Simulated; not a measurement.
# EuGeS4Li2, PBE: a self-consistent calculation at fixed positions

Program: an electronic-structure code (development build), plane waves with its own PAW datasets. The cell is a slab in vacuum. It was generated, and needn't be a real material.

## Input

Lengths are in Å, energies in eV and positions fractional. Keys for the starting density, mixing and convergence are left out.

```yaml
crystal:
  lattice:
    - [6.037536, 0.0, 0.0]
    - [-2.439064, -5.547796, 0.0]
    - [0.0, 0.0, 20.92925769]
  atoms:
    - { symbol: Eu, position: [0.016247, 0.955917, 0.40613003] }
    - { symbol: Ge, position: [0.718, 0.244709, 0.5254078] }
    - { symbol: S, position: [0.381347, 0.243161, 0.5072747] }
    - { symbol: S, position: [0.708751, 0.862875, 0.52492685] }
    - { symbol: S, position: [0.908932, 0.422643, 0.59386997] }
    - { symbol: S, position: [0.941538, 0.4307, 0.43311185] }
    - { symbol: Li, position: [0.12258, 0.857498, 0.57172152] }
    - { symbol: Li, position: [0.385826, 0.607958, 0.45387389] }
kpoints:
  mp_grid: { grid: [3, 3, 1], shift: [0.0, 0.0, 0.0] }
magnetization:
  spin_polarized: false
scf:
  occupations: { method: fermi_dirac }
  lower_state_search: "off"
hamiltonian:
  pseudopotentials: { kind: paw }
  xc: pbe
efield:
  axis: 3
  dipole_correction: true
basis:
  ecutwfc: 420
```

## Result

- Free energy: -17077.1860 eV per cell, -2134.6483 eV per atom (its zero depends on the PAW datasets)
- Energy extrapolated to zero smearing: -17076.6986 eV per cell
- Valence electrons: 61
- k-points at the start of the run: 5
- Spin: not polarised

Electrons near each atom are the smooth valence density's integral over a sphere (radii in Å: Eu 1.40, Ge 1.40, S 1.32, Li 1.40). The spheres may overlap, only waves up to 11 Å⁻¹ are summed, and the values aren't ionic charges.

| Atom | Electrons |
|---|---|
| Eu 1 | 14.69 |
| Ge 2 | 13.92 |
| S 3 | 5.49 |
| S 4 | 5.30 |
| S 5 | 5.69 |
| S 6 | 5.30 |
| Li 7 | 2.47 |
| Li 8 | 2.69 |

Long-wave Fourier components of the smooth valence density, as its integral over the cell times exp(-iG·r), in electrons:

| h k l | d, Å | Re | Im |
|---|---|---|---|
| 0 0 1 | 20.929 | -55.2 | -4.46 |
| 0 0 2 | 10.465 | 40.0 | 6.50 |
| 0 0 3 | 6.976 | -21.2 | -4.96 |
| 0 1 0 | 5.548 | 7.63 | -10.7 |
| 1 0 0 | 5.527 | 15.0 | 13.2 |
| 0 1 1 | 5.363 | -2.79 | 4.59 |
| 0 1 -1 | 5.363 | -10.1 | 16.8 |
| 1 0 1 | 5.344 | -15.1 | -19.3 |
| 1 0 -1 | 5.344 | -7.74 | -6.03 |
| 0 0 4 | 5.232 | 5.11 | 0.23 |
| 1 -1 0 | 5.065 | -2.84 | -6.61 |
| 1 -1 1 | 4.923 | 2.63 | -3.21 |
| 1 -1 -1 | 4.923 | 4.46 | 14.4 |
| 0 1 2 | 4.902 | -2.88 | -1.53 |

This state isn't known to be the ground state.
